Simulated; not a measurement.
# O6Ba2MoMn, r2SCAN +U: a self-consistent calculation at fixed positions

Program: an electronic-structure code (development build), plane waves with its own PAW datasets. The cell is a known structure type with other elements put in, at an estimated volume. It was generated, and needn't be a real material.

## Input

Lengths are in Å, energies in eV and positions fractional. Keys for the starting density, mixing and convergence are left out.

```yaml
crystal:
  lattice:
    - [0.0, 4.108849, 4.108849]
    - [4.108849, 0.0, 4.108849]
    - [4.108849, 4.108849, 0.0]
  atoms:
    - { symbol: O, position: [0.7386, 0.2614, 0.2614], spin: 0.0 }
    - { symbol: O, position: [0.2614, 0.7386, 0.2614], spin: 0.0 }
    - { symbol: O, position: [0.2614, 0.7386, 0.7386], spin: 0.0 }
    - { symbol: O, position: [0.7386, 0.2614, 0.7386], spin: 0.0 }
    - { symbol: O, position: [0.2614, 0.2614, 0.7386], spin: 0.0 }
    - { symbol: O, position: [0.7386, 0.7386, 0.2614], spin: 0.0 }
    - { symbol: Ba, position: [0.25, 0.25, 0.25], spin: 0.0 }
    - { symbol: Ba, position: [0.75, 0.75, 0.75], spin: 0.0 }
    - { symbol: Mo, position: [0.5, 0.5, 0.5], spin: 2.0 }
    - { symbol: Mn, position: [0.0, 0.0, 0.0], spin: -4.5 }
kpoints:
  mp_grid: { grid: [4, 4, 4], shift: [0.0, 0.0, 0.0] }
magnetization:
  spin_polarized: true
scf:
  occupations: { method: fermi_dirac }
hamiltonian:
  pseudopotentials: { kind: paw }
  xc: r2scan
  hubbard:
    projectors: all-electron-ortho-atomic
    sites:
      - { species: Mn, l: d, u: 6.57, j: 0.67 }
      - { species: Mo, l: d, u: 3.23, j: 0.62 }
    double_counting: amf
basis:
  ecutwfc: 500
```

## Result

- Free energy: -24228.0929 eV per cell, -2422.8093 eV per atom (its zero depends on the PAW datasets)
- Energy extrapolated to zero smearing: -24228.0929 eV per cell
- Valence electrons: 85
- k-points at the start of the run: 36 (the crystal's symmetry wasn't imposed)
- Spin: collinear
- Total spin moment of the cell: about -1.0 μB

Electrons near each atom are the smooth valence density's integral over a sphere (radii in Å: O 0.95, Ba 1.40, Mo 1.40, Mn 1.40). The spheres may overlap, only waves up to 11 Å⁻¹ are summed, and the values aren't ionic charges. The spin moments are the program's own, from other spheres that don't overlap.

| Atom | Electrons | Spin moment, μB |
|---|---|---|
| O 1 | 5.73 | -0.01 |
| O 2 | 5.73 | -0.01 |
| O 3 | 5.73 | -0.01 |
| O 4 | 5.73 | -0.01 |
| O 5 | 5.73 | -0.01 |
| O 6 | 5.73 | -0.01 |
| Ba 7 | 7.37 | 0.00 |
| Ba 8 | 7.37 | 0.00 |
| Mo 9 | 13.35 | -0.01 |
| Mn 10 | 14.23 | -0.83 |

Long-wave Fourier components of the smooth valence density, as its integral over the cell times exp(-iG·r), in electrons:

| h k l | d, Å | Re | Im |
|---|---|---|---|
| 0 0 1 | 4.745 | -0.24 | 0.00 |
| 0 1 0 | 4.745 | -0.24 | 0.00 |
| 1 0 0 | 4.745 | -0.24 | 0.00 |
| 1 1 1 | 4.745 | -0.23 | 0.00 |
| 0 1 1 | 4.109 | 21.4 | 0.00 |
| 1 0 1 | 4.109 | 21.4 | 0.00 |
| 1 1 0 | 4.109 | 21.4 | 0.00 |
| 0 1 -1 | 2.905 | 15.0 | 0.00 |
| 1 0 -1 | 2.905 | 15.0 | 0.00 |
| 1 1 2 | 2.905 | 15.0 | 0.00 |
| 1 2 1 | 2.905 | 15.0 | 0.00 |
| 1 -1 0 | 2.905 | 15.0 | 0.00 |
| 2 1 1 | 2.905 | 15.0 | 0.00 |
| 0 1 2 | 2.478 | 3.71 | 0.00 |

This state isn't known to be the ground state.
